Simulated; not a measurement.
# Pt2Sb2, a composed functional: a self-consistent calculation at fixed positions

Program: an electronic-structure code (development build), plane waves with its own PAW datasets. The cell is strained, with displaced atoms. It was generated, and needn't be a real material.

## Input

Lengths are in Å, energies in eV and positions fractional. Keys for the starting density, mixing and convergence are left out.

```yaml
crystal:
  lattice:
    - [2.037115, 3.572626, 0.10063]
    - [-2.040799, 3.574753, 0.037312]
    - [0.083892, 0.10552, 5.668048]
  atoms:
    - { symbol: Pt, position: [0.03565, 0.046901, 0.013761] }
    - { symbol: Pt, position: [0.96705, 0.004972, 0.522343] }
    - { symbol: Sb, position: [0.290163, 0.378479, 0.29447] }
    - { symbol: Sb, position: [0.669603, 0.697156, 0.739404] }
kpoints:
  mp_grid: { grid: [4, 3, 2], shift: [0, 0, 0] }
magnetization:
  spin_polarized: false
scf:
  occupations: { method: gaussian, width: 0.1889 }
hamiltonian:
  pseudopotentials: { kind: paw }
  xc: { preset: r2scan0, exx: 0.12 }
basis:
  ecutwfc: 500
```

## Result

The hybrid ran on the mesh above. Its free energy and density were then corrected to a 5×5×3 mesh, by adding the change that an r2SCAN run showed between the two meshes.

- Free energy: -38069.6814 eV per cell, -9517.4203 eV per atom (its zero depends on the PAW datasets)
- Valence electrons: 66
- k-points at the start of the run: 14
- Spin: not polarised

Electrons near each atom are the smooth valence density's integral over a sphere (radii in Å: Pt 1.40, Sb 1.40). The spheres may overlap, only waves up to 11 Å⁻¹ are summed, and the values aren't ionic charges.

| Atom | Electrons |
|---|---|
| Pt 1 | 17.05 |
| Pt 2 | 17.34 |
| Sb 3 | 13.18 |
| Sb 4 | 13.24 |

Long-wave Fourier components of the smooth valence density, as its integral over the cell times exp(-iG·r), in electrons:

| h k l | d, Å | Re | Im |
|---|---|---|---|
| 0 0 1 | 5.663 | -4.16 | 1.29 |
| 1 1 0 | 3.572 | 11.6 | -2.71 |
| 0 1 0 | 3.543 | 13.9 | -1.47 |
| 1 0 0 | 3.538 | 16.9 | -1.16 |
| 1 1 1 | 3.074 | 13.8 | -10.3 |
| 1 0 1 | 3.063 | -15.8 | -4.47 |
| 0 1 -1 | 3.014 | 16.0 | -5.63 |
| 0 1 1 | 2.994 | -12.9 | 2.16 |
| 1 1 -1 | 2.971 | -12.7 | -7.91 |
| 1 0 -1 | 2.941 | 17.1 | -1.24 |
| 0 0 2 | 2.832 | 4.68 | -1.31 |
| 1 1 2 | 2.261 | 17.2 | -6.92 |
| 1 0 2 | 2.261 | 23.9 | -4.40 |
| 0 1 -2 | 2.220 | 17.7 | 0.91 |

This state isn't known to be the ground state.
